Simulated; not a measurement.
# K2H6Ga6, a composed functional: a self-consistent calculation at fixed positions

Program: an electronic-structure code (development build), plane waves with its own PAW datasets. The cell is a known structure type with other elements put in, at an estimated volume. It was generated, and needn't be a real material.

## Input

Lengths are in Å, energies in eV and positions fractional. Keys for the starting density, mixing and convergence are left out.

```yaml
crystal:
  lattice:
    - [0.0, 5.134746, 5.134746]
    - [5.134746, 0.0, 5.134746]
    - [5.134746, 5.134746, 0.0]
  atoms:
    - { symbol: K, position: [0.25, 0.25, 0.25] }
    - { symbol: K, position: [0.75, 0.75, 0.75] }
    - { symbol: H, position: [0.7565, 0.2435, 0.2435] }
    - { symbol: H, position: [0.2435, 0.7565, 0.2435] }
    - { symbol: H, position: [0.2435, 0.7565, 0.7565] }
    - { symbol: H, position: [0.7565, 0.2435, 0.7565] }
    - { symbol: H, position: [0.2435, 0.2435, 0.7565] }
    - { symbol: H, position: [0.7565, 0.7565, 0.2435] }
    - { symbol: Ga, position: [0.8726, 0.1274, 0.1274] }
    - { symbol: Ga, position: [0.1274, 0.8726, 0.1274] }
    - { symbol: Ga, position: [0.1274, 0.8726, 0.8726] }
    - { symbol: Ga, position: [0.8726, 0.1274, 0.8726] }
    - { symbol: Ga, position: [0.1274, 0.1274, 0.8726] }
    - { symbol: Ga, position: [0.8726, 0.8726, 0.1274] }
kpoints:
  mp_grid: { grid: [3, 3, 3], shift: [0.0, 0.0, 0.0] }
magnetization:
  spin_polarized: false
scf:
  occupations: { method: fermi_dirac }
  lower_state_search: "off"
hamiltonian:
  pseudopotentials: { kind: paw }
  xc: { exchange: rpw86, correlation: pbe }
basis:
  ecutwfc: 420
```

## Result

- Free energy: -26040.6367 eV per cell, -1860.0455 eV per atom (its zero depends on the PAW datasets)
- Energy extrapolated to zero smearing: -26040.6367 eV per cell
- Valence electrons: 102
- k-points at the start of the run: 4
- Spin: not polarised

Electrons near each atom are the smooth valence density's integral over a sphere (radii in Å: K 1.40, H 0.66, Ga 1.40). The spheres may overlap, only waves up to 11 Å⁻¹ are summed, and the values aren't ionic charges.

| Atom | Electrons |
|---|---|
| K 1 | 7.81 |
| K 2 | 7.81 |
| H 3 | 0.98 |
| H 4 | 0.98 |
| H 5 | 0.98 |
| H 6 | 0.98 |
| H 7 | 0.98 |
| H 8 | 0.98 |
| Ga 9 | 15.68 |
| Ga 10 | 15.68 |
| Ga 11 | 15.68 |
| Ga 12 | 15.68 |
| Ga 13 | 15.68 |
| Ga 14 | 15.68 |

Long-wave Fourier components of the smooth valence density, as its integral over the cell times exp(-iG·r), in electrons:

| h k l | d, Å | Re | Im |
|---|---|---|---|
| 0 0 1 | 5.929 | 49.0 | 0.00 |
| 0 1 0 | 5.929 | 49.0 | 0.00 |
| 1 0 0 | 5.929 | 49.0 | 0.00 |
| 1 1 1 | 5.929 | 49.0 | 0.00 |
| 0 1 1 | 5.135 | 32.6 | 0.00 |
| 1 0 1 | 5.135 | 32.6 | 0.00 |
| 1 1 0 | 5.135 | 32.6 | 0.00 |
| 0 1 -1 | 3.631 | 28.9 | 0.00 |
| 1 0 -1 | 3.631 | 28.9 | 0.00 |
| 1 1 2 | 3.631 | 28.9 | 0.00 |
| 1 2 1 | 3.631 | 28.9 | 0.00 |
| 1 -1 0 | 3.631 | 28.9 | 0.00 |
| 2 1 1 | 3.631 | 28.9 | 0.00 |
| 0 1 2 | 3.096 | 12.1 | 0.00 |

This state isn't known to be the ground state.
